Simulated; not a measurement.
# Rh4Si4, r2SCAN: a self-consistent calculation at fixed positions

Program: an electronic-structure code (development build), plane waves with its own PAW datasets. The cell is strained, with displaced atoms. It was generated, and needn't be a real material.

## Input

Lengths are in Å, energies in eV and positions fractional. Keys for the starting density, mixing and convergence are left out.

```yaml
crystal:
  lattice:
    - [4.620714, 0.033985, 0.048722]
    - [0.033836, 4.547696, 0.089364]
    - [2.236889, 0.113452, 4.831106]
  atoms:
    - { symbol: Rh, position: [0.194418, 0.849014, 0.095792] }
    - { symbol: Rh, position: [0.300014, 0.361978, 0.400472] }
    - { symbol: Rh, position: [0.789766, 0.152379, 0.899804] }
    - { symbol: Rh, position: [0.703039, 0.642215, 0.608342] }
    - { symbol: Si, position: [0.190609, 0.867068, 0.60673] }
    - { symbol: Si, position: [0.29828, 0.365516, 0.894732] }
    - { symbol: Si, position: [0.803954, 0.134974, 0.390439] }
    - { symbol: Si, position: [0.705064, 0.631417, 0.104419] }
kpoints:
  mp_grid: { grid: [4, 4, 4], shift: [0.0, 0.0, 0.5] }
magnetization:
  spin_polarized: false
scf:
  occupations: { method: fermi_dirac }
  lower_state_search: "off"
hamiltonian:
  pseudopotentials: { kind: paw }
  xc: r2scan
basis:
  ecutwfc: 500
```

## Result

- Free energy: -28222.8854 eV per cell, -3527.8607 eV per atom (its zero depends on the PAW datasets)
- Energy extrapolated to zero smearing: -28222.8754 eV per cell
- Valence electrons: 84
- k-points at the start of the run: 32
- Spin: not polarised

Electrons near each atom are the smooth valence density's integral over a sphere (radii in Å: Rh 1.40, Si 1.40). The spheres may overlap, only waves up to 11 Å⁻¹ are summed, and the values aren't ionic charges.

| Atom | Electrons |
|---|---|
| Rh 1 | 16.81 |
| Rh 2 | 16.82 |
| Rh 3 | 16.81 |
| Rh 4 | 16.83 |
| Si 5 | 3.91 |
| Si 6 | 4.03 |
| Si 7 | 3.91 |
| Si 8 | 4.02 |

Long-wave Fourier components of the smooth valence density, as the integral over the cell of the density times exp(-iG·r), in electrons:

| h k l | d, Å | Re | Im |
|---|---|---|---|
| 0 0 1 | 4.804 | 0.70 | 0.92 |
| 0 1 0 | 4.545 | -1.61 | 0.11 |
| 1 0 0 | 4.173 | 0.10 | 0.52 |
| 1 0 1 | 4.156 | -14.5 | -0.16 |
| 0 1 1 | 3.369 | 20.0 | 0.16 |
| 0 1 -1 | 3.238 | 19.6 | 0.31 |
| 1 1 1 | 3.115 | 30.7 | -0.30 |
| 1 -1 0 | 3.079 | 8.09 | -0.73 |
| 1 1 0 | 3.068 | 9.85 | 1.25 |
| 1 -1 1 | 3.021 | -28.7 | -1.11 |
| 1 0 -1 | 2.639 | 28.5 | 0.84 |
| 1 0 2 | 2.626 | 0.79 | -2.28 |
| 0 0 2 | 2.402 | 10.5 | -0.09 |
| 1 1 2 | 2.315 | -15.9 | 1.25 |

This state isn't known to be the ground state.
